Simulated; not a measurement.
# CrF5K2Zr, r2SCAN: a self-consistent calculation at fixed positions

Program: an electronic-structure code (development build), plane waves with its own PAW datasets. The cell is a crystal's, with a point defect. It was generated, and needn't be a real material.

## Input

Lengths are in Å, energies in eV and positions fractional. Keys for the starting density, mixing and convergence are left out.

```yaml
crystal:
  lattice:
    - [0.009464, 4.078121, 4.078779]
    - [4.08869, 0.002545, 4.085699]
    - [4.08464, 4.08099, 0.006595]
  atoms:
    - { symbol: Cr, position: [0.993009, 0.98012, 0.994671] }
    - { symbol: F, position: [0.196246, 0.774612, 0.230131] }
    - { symbol: F, position: [0.252977, 0.762565, 0.758603] }
    - { symbol: F, position: [0.76113, 0.236948, 0.74407] }
    - { symbol: F, position: [0.238702, 0.219545, 0.749371] }
    - { symbol: F, position: [0.782487, 0.763553, 0.219029] }
    - { symbol: K, position: [0.271894, 0.260742, 0.203064] }
    - { symbol: K, position: [0.771229, 0.762988, 0.75108] }
    - { symbol: Zr, position: [0.488971, 0.511364, 0.504054] }
kpoints:
  mp_grid: { grid: [4, 4, 4], shift: [0.5, 0.0, 0.5] }
magnetization:
  spin_polarized: false
scf:
  occupations: { method: fermi_dirac }
  lower_state_search: "off"
hamiltonian:
  pseudopotentials: { kind: paw }
  xc: r2scan
basis:
  ecutwfc: 500
```

## Result

- Free energy: -14715.3044 eV per cell, -1635.0338 eV per atom (its zero depends on the PAW datasets)
- Energy extrapolated to zero smearing: -14715.1843 eV per cell
- Valence electrons: 79
- k-points at the start of the run: 32
- Spin: not polarised

Electrons near each atom are the smooth valence density's integral over a sphere (radii in Å: Cr 1.40, F 0.96, K 1.40, Zr 1.40). The spheres may overlap, only waves up to 11 Å⁻¹ are summed, and the values aren't ionic charges.

| Atom | Electrons |
|---|---|
| Cr 1 | 14.88 |
| F 2 | 6.81 |
| F 3 | 6.83 |
| F 4 | 6.79 |
| F 5 | 6.77 |
| F 6 | 6.84 |
| K 7 | 7.88 |
| K 8 | 7.88 |
| Zr 9 | 10.15 |

Long-wave Fourier components of the smooth valence density, as its integral over the cell times exp(-iG·r), in electrons:

| h k l | d, Å | Re | Im |
|---|---|---|---|
| 1 1 1 | 4.718 | 5.59 | 9.16 |
| 0 1 0 | 4.714 | 6.79 | 8.12 |
| 0 0 1 | 4.708 | 7.24 | 7.16 |
| 1 0 0 | 4.703 | 7.20 | -5.95 |
| 0 1 1 | 4.082 | 24.3 | 3.36 |
| 1 1 0 | 4.079 | 13.1 | 5.20 |
| 1 0 1 | 4.078 | 13.3 | -1.46 |
| 1 2 1 | 2.890 | 19.0 | 2.36 |
| 1 1 2 | 2.887 | 18.7 | 2.85 |
| 0 1 -1 | 2.884 | 8.72 | 0.03 |
| 2 1 1 | 2.884 | 9.54 | -3.69 |
| 1 -1 0 | 2.883 | 19.6 | -3.88 |
| 1 0 -1 | 2.881 | 18.8 | 0.14 |
| 1 2 2 | 2.464 | 6.79 | -0.42 |

This state isn't known to be the ground state.
